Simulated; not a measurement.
# Hg3P3Ti3, r2SCAN: a self-consistent calculation at fixed positions

Program: an electronic-structure code (development build), plane waves with its own PAW datasets. The cell is a known structure type with other elements put in, at an estimated volume. It was generated, and needn't be a real material.

## Input

Lengths are in Å, energies in eV and positions fractional. Keys for the starting density, mixing and convergence are left out.

```yaml
crystal:
  lattice:
    - [7.11727, 0.0, 0.0]
    - [-3.558635, 6.163737, 0.0]
    - [0.0, 0.0, 3.658391]
  atoms:
    - { symbol: Hg, position: [0.2536, 0.0, 0.0] }
    - { symbol: Hg, position: [0.7464, 0.7464, 0.0] }
    - { symbol: Hg, position: [0.0, 0.2536, 0.0] }
    - { symbol: P, position: [0.3333, 0.6667, 0.0] }
    - { symbol: P, position: [0.6667, 0.3333, 0.0] }
    - { symbol: Ti, position: [0.5937, 0.0, 0.5] }
    - { symbol: Ti, position: [0.4063, 0.4063, 0.5] }
    - { symbol: Ti, position: [0.0, 0.5937, 0.5] }
    - { symbol: P, position: [0.0, 0.0, 0.5] }
kpoints:
  mp_grid: { grid: [3, 3, 5], shift: [0.0, 0.0, 0.5] }
magnetization:
  spin_polarized: false
scf:
  occupations: { method: fermi_dirac }
  lower_state_search: "off"
hamiltonian:
  pseudopotentials: { kind: paw }
  xc: r2scan
basis:
  ecutwfc: 500
```

## Result

- Free energy: -51273.3634 eV per cell, -5697.0404 eV per atom (its zero depends on the PAW datasets)
- Energy extrapolated to zero smearing: -51273.2215 eV per cell
- Valence electrons: 111
- k-points at the start of the run: 12
- Spin: not polarised

Electrons near each atom are the smooth valence density's integral over a sphere (radii in Å: Hg 1.40, P 1.39, Ti 1.40). The spheres may overlap, only waves up to 11 Å⁻¹ are summed, and the values aren't ionic charges.

| Atom | Electrons |
|---|---|
| Hg 1 | 18.84 |
| Hg 2 | 18.84 |
| Hg 3 | 18.84 |
| P 4 | 4.55 |
| P 5 | 4.55 |
| Ti 6 | 10.60 |
| Ti 7 | 10.60 |
| Ti 8 | 10.60 |
| P 9 | 4.84 |

Long-wave Fourier components of the smooth valence density, as its integral over the cell times exp(-iG·r), in electrons:

| h k l | d, Å | Re | Im |
|---|---|---|---|
| 0 1 0 | 6.164 | 9.94 | 0.00 |
| 1 0 0 | 6.164 | 9.94 | 0.00 |
| 1 -1 0 | 6.164 | 9.94 | 0.00 |
| 0 0 1 | 3.658 | 20.8 | 0.00 |
| 1 1 0 | 3.559 | -18.0 | -12.3 |
| 1 -2 0 | 3.559 | -18.0 | -12.3 |
| 2 -1 0 | 3.559 | -18.0 | 12.3 |
| 0 1 1 | 3.146 | 13.4 | 0.00 |
| 0 1 -1 | 3.146 | 13.4 | 0.00 |
| 1 0 1 | 3.146 | 13.4 | 0.00 |
| 1 0 -1 | 3.146 | 13.4 | 0.00 |
| 1 -1 1 | 3.146 | 13.4 | 0.00 |
| 1 -1 -1 | 3.146 | 13.4 | 0.00 |
| 0 2 0 | 3.082 | 0.32 | 0.00 |

This state isn't known to be the ground state.
